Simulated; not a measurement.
# Mn2W2O8, PBE: a self-consistent calculation at fixed positions

Program: an electronic-structure code (development build), plane waves with its own PAW datasets. The cell is a slab in vacuum. It was generated, and needn't be a real material.

## Input

Lengths are in Å, energies in eV and positions fractional. Keys for the starting density, mixing and convergence are left out.

```yaml
crystal:
  lattice:
    - [5.716185, 0.0, 0.0]
    - [-0.021601, -10.959652, 0.0]
    - [0.0, 0.0, 13.413148]
  atoms:
    - { symbol: Mn, position: [0.678029, 0.671882, 0.072601] }
    - { symbol: Mn, position: [0.317934, 0.877929, 0.148211] }
    - { symbol: W, position: [0.168609, 0.171253, 0.077807] }
    - { symbol: W, position: [0.819757, 0.383151, 0.155313] }
    - { symbol: O, position: [0.09304, 0.49105, 0.116855] }
    - { symbol: O, position: [0.096735, 0.849569, 0.028541] }
    - { symbol: O, position: [0.891352, 0.058035, 0.107253] }
    - { symbol: O, position: [0.887531, 0.292465, 0.028122] }
    - { symbol: O, position: [0.364204, 0.266598, 0.017206] }
    - { symbol: O, position: [0.368907, 0.065462, 0.130748] }
    - { symbol: O, position: [0.613249, 0.868537, 0.042684] }
    - { symbol: O, position: [0.61115, 0.484487, 0.083392] }
kpoints:
  mp_grid: { grid: [3, 2, 1], shift: [0.5, 0.5, 0.0] }
magnetization:
  spin_polarized: false
scf:
  occupations: { method: fermi_dirac }
  lower_state_search: "off"
hamiltonian:
  pseudopotentials: { kind: paw }
  xc: pbe
basis:
  ecutwfc: 420
```

## Result

- Free energy: -33083.1163 eV per cell, -2756.9264 eV per atom (its zero depends on the PAW datasets)
- Energy extrapolated to zero smearing: -33082.6740 eV per cell
- Valence electrons: 106
- k-points at the start of the run: 3
- Spin: not polarised

Electrons near each atom are the smooth valence density's integral over a sphere (radii in Å: Mn 1.40, W 1.40, O 0.95). The spheres may overlap, only waves up to 11 Å⁻¹ are summed, and the values aren't ionic charges.

| Atom | Electrons |
|---|---|
| Mn 1 | 13.75 |
| Mn 2 | 13.94 |
| W 3 | 13.25 |
| W 4 | 12.34 |
| O 5 | 5.39 |
| O 6 | 5.25 |
| O 7 | 5.40 |
| O 8 | 5.50 |
| O 9 | 5.69 |
| O 10 | 5.69 |
| O 11 | 5.27 |
| O 12 | 5.56 |

Long-wave Fourier components of the smooth valence density, as its integral over the cell times exp(-iG·r), in electrons:

| h k l | d, Å | Re | Im |
|---|---|---|---|
| 0 0 1 | 13.413 | 82.9 | -54.5 |
| 0 1 0 | 10.960 | 4.71 | -5.48 |
| 0 1 1 | 8.487 | 1.81 | -6.24 |
| 0 1 -1 | 8.487 | 5.85 | -1.82 |
| 0 0 2 | 6.707 | 32.4 | -74.6 |
| 0 1 2 | 5.721 | -0.17 | -4.76 |
| 0 1 -2 | 5.721 | 2.82 | 1.63 |
| 1 0 0 | 5.716 | 0.90 | -0.05 |
| 0 2 0 | 5.480 | -5.05 | 12.5 |
| 1 0 1 | 5.259 | -0.75 | 0.49 |
| 1 0 -1 | 5.259 | 1.58 | 1.67 |
| 0 2 1 | 5.073 | 0.22 | 1.15 |
| 0 2 -1 | 5.073 | -16.6 | 11.6 |
| 1 -1 0 | 5.072 | 2.01 | -9.79 |

This state isn't known to be the ground state.
